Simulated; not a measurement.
# Bi4Pr2Au2, r2SCAN: a self-consistent calculation at fixed positions

Program: an electronic-structure code (development build), plane waves with its own PAW datasets. The cell is a slab in vacuum. It was generated, and needn't be a real material.

## Input

Lengths are in Å, energies in eV and positions fractional. Keys for the starting density, mixing and convergence are left out.

```yaml
crystal:
  lattice:
    - [4.622143, 0.0, 0.0]
    - [0.065712, -4.671857, 0.0]
    - [0.0, 0.0, 25.09608426]
  atoms:
    - { symbol: Bi, position: [0.233028, 0.217733, 0.57694733] }
    - { symbol: Bi, position: [0.754741, 0.77957, 0.33869826] }
    - { symbol: Pr, position: [0.758582, 0.747939, 0.56381782] }
    - { symbol: Pr, position: [0.234784, 0.242625, 0.35852771] }
    - { symbol: Bi, position: [0.299897, 0.692105, 0.4580394] }
    - { symbol: Bi, position: [0.73015, 0.303864, 0.45980313] }
    - { symbol: Au, position: [0.255027, 0.673884, 0.65943288] }
    - { symbol: Au, position: [0.710965, 0.276432, 0.66130174] }
kpoints:
  mp_grid: { grid: [4, 4, 1], shift: [0.5, 0.0, 0.0] }
magnetization:
  spin_polarized: false
scf:
  occupations: { method: gaussian, width: 0.0333 }
  lower_state_search: standard
hamiltonian:
  pseudopotentials: { kind: paw }
  xc: r2scan
efield:
  axis: 3
  dipole_correction: true
basis:
  ecutwfc: 500
```

## Result

- Free energy: -89867.0667 eV per cell, -11233.3833 eV per atom (its zero depends on the PAW datasets)
- Energy extrapolated to zero smearing: -89867.0577 eV per cell
- Valence electrons: 124
- k-points at the start of the run: 8
- Spin: not polarised

Electrons near each atom are the smooth valence density's integral over a sphere (radii in Å: Bi 1.40, Pr 1.40, Au 1.40). The spheres may overlap, only waves up to 11 Å⁻¹ are summed, and the values aren't ionic charges.

| Atom | Electrons |
|---|---|
| Bi 1 | 12.89 |
| Bi 2 | 12.94 |
| Pr 3 | 10.38 |
| Pr 4 | 10.36 |
| Bi 5 | 12.98 |
| Bi 6 | 12.98 |
| Au 7 | 17.72 |
| Au 8 | 17.72 |

Long-wave Fourier components of the smooth valence density, as its integral over the cell times exp(-iG·r), in electrons:

| h k l | d, Å | Re | Im |
|---|---|---|---|
| 0 0 1 | 25.096 | -89.7 | 13.7 |
| 0 0 2 | 12.548 | 16.9 | -14.8 |
| 0 0 3 | 8.365 | 33.8 | 2.69 |
| 0 0 4 | 6.274 | -30.5 | 11.6 |
| 0 0 5 | 5.019 | -5.45 | -16.4 |
| 0 1 0 | 4.672 | -12.7 | -1.36 |
| 1 0 0 | 4.622 | -6.21 | 0.31 |
| 0 1 1 | 4.593 | 15.2 | -5.16 |
| 0 1 -1 | 4.593 | 3.43 | 9.28 |
| 1 0 1 | 4.545 | 9.64 | -1.29 |
| 1 0 -1 | 4.545 | -0.30 | 3.72 |
| 0 1 2 | 4.378 | -7.85 | 2.73 |
| 0 1 -2 | 4.378 | 3.25 | -7.90 |
| 1 0 2 | 4.337 | -6.68 | -1.93 |

This state isn't known to be the ground state.
